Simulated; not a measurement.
# F6VHf, r2SCAN with spin-orbit coupling: a self-consistent calculation at fixed positions

Program: an electronic-structure code (development build), plane waves with its own PAW datasets. The cell is strained, with displaced atoms. It was generated, and needn't be a real material.

## Input

Lengths are in Å, energies in eV and positions fractional. Keys for the starting density, mixing and convergence are left out.

```yaml
crystal:
  lattice:
    - [2.4e-05, 4.096096, 4.105652]
    - [4.128696, 0.01017, 4.095506]
    - [4.154361, 4.111615, -0.015495]
  atoms:
    - { symbol: F, position: [0.248759, 0.258472, 0.75621] }
    - { symbol: F, position: [0.741181, 0.759192, 0.24824] }
    - { symbol: F, position: [0.761263, 0.24393, 0.242756] }
    - { symbol: F, position: [0.249552, 0.761246, 0.753997] }
    - { symbol: F, position: [0.246947, 0.752919, 0.244374] }
    - { symbol: F, position: [0.758158, 0.244567, 0.750271] }
    - { symbol: V, position: [0.510342, 0.503806, 0.498697], spin: 2, spin_axis: [0.71075, 0.70344, -0.00265] }
    - { symbol: Hf, position: [0.008518, 0.994696, 0.00174] }
kpoints:
  mp_grid: { grid: [4, 4, 4], shift: [0.0, 0.5, 0.0] }
magnetization:
  noncollinear: true
  spin_orbit: true
scf:
  occupations: { method: fermi_dirac }
hamiltonian:
  pseudopotentials: { kind: paw_fr }
  xc: r2scan
basis:
  ecutwfc: 500
```

## Result

- Free energy: -23493.8988 eV per cell, -2936.7373 eV per atom (its zero depends on the PAW datasets)
- Energy extrapolated to zero smearing: -23493.8988 eV per cell
- Valence electrons: 81
- k-points at the start of the run: 64
- Spin: spinor wavefunctions
- Total spin moment of the cell: about (2.1, 2.1, 0.0) μB

Electrons near each atom are the smooth valence density's integral over a sphere (radii in Å: F 0.96, V 1.40, Hf 1.40). The spheres may overlap, only waves up to 11 Å⁻¹ are summed, and the values aren't ionic charges. The spin moments are the program's own, under a smooth weight round each atom that overlaps its neighbours', so an atom can show some of a neighbour's spin and they needn't add up to the total.

| Atom | Electrons | Spin moment (x, y, z), μB |
|---|---|---|
| F 1 | 6.76 | 0.07, 0.07, 0.00 |
| F 2 | 6.78 | 0.10, 0.10, 0.00 |
| F 3 | 6.77 | 0.06, 0.06, 0.00 |
| F 4 | 6.78 | 0.06, 0.06, 0.00 |
| F 5 | 6.79 | 0.06, 0.06, 0.00 |
| F 6 | 6.78 | 0.08, 0.08, 0.00 |
| V 7 | 12.14 | 1.73, 1.71, -0.01 |
| Hf 8 | 24.24 | 0.02, 0.02, 0.00 |

Long-wave Fourier components of the smooth valence density, as its integral over the cell times exp(-iG·r), in electrons:

| h k l | d, Å | Re | Im |
|---|---|---|---|
| 0 0 1 | 4.775 | 11.8 | -0.30 |
| 1 1 1 | 4.751 | 11.3 | 0.17 |
| 1 0 0 | 4.751 | 11.4 | -0.47 |
| 0 1 0 | 4.735 | 11.9 | 0.90 |
| 0 1 1 | 4.141 | 42.6 | -0.19 |
| 1 1 0 | 4.108 | 42.4 | -1.71 |
| 1 0 1 | 4.099 | 42.3 | -1.94 |
| 1 0 -1 | 2.926 | 14.3 | -1.71 |
| 1 1 2 | 2.922 | 14.3 | -1.84 |
| 1 2 1 | 2.908 | 14.3 | 0.98 |
| 1 -1 0 | 2.904 | 14.2 | -0.42 |
| 0 1 -1 | 2.903 | 14.2 | 0.75 |
| 2 1 1 | 2.900 | 14.1 | -3.29 |
| 0 1 2 | 2.502 | 7.20 | 0.19 |

This state isn't known to be the ground state.
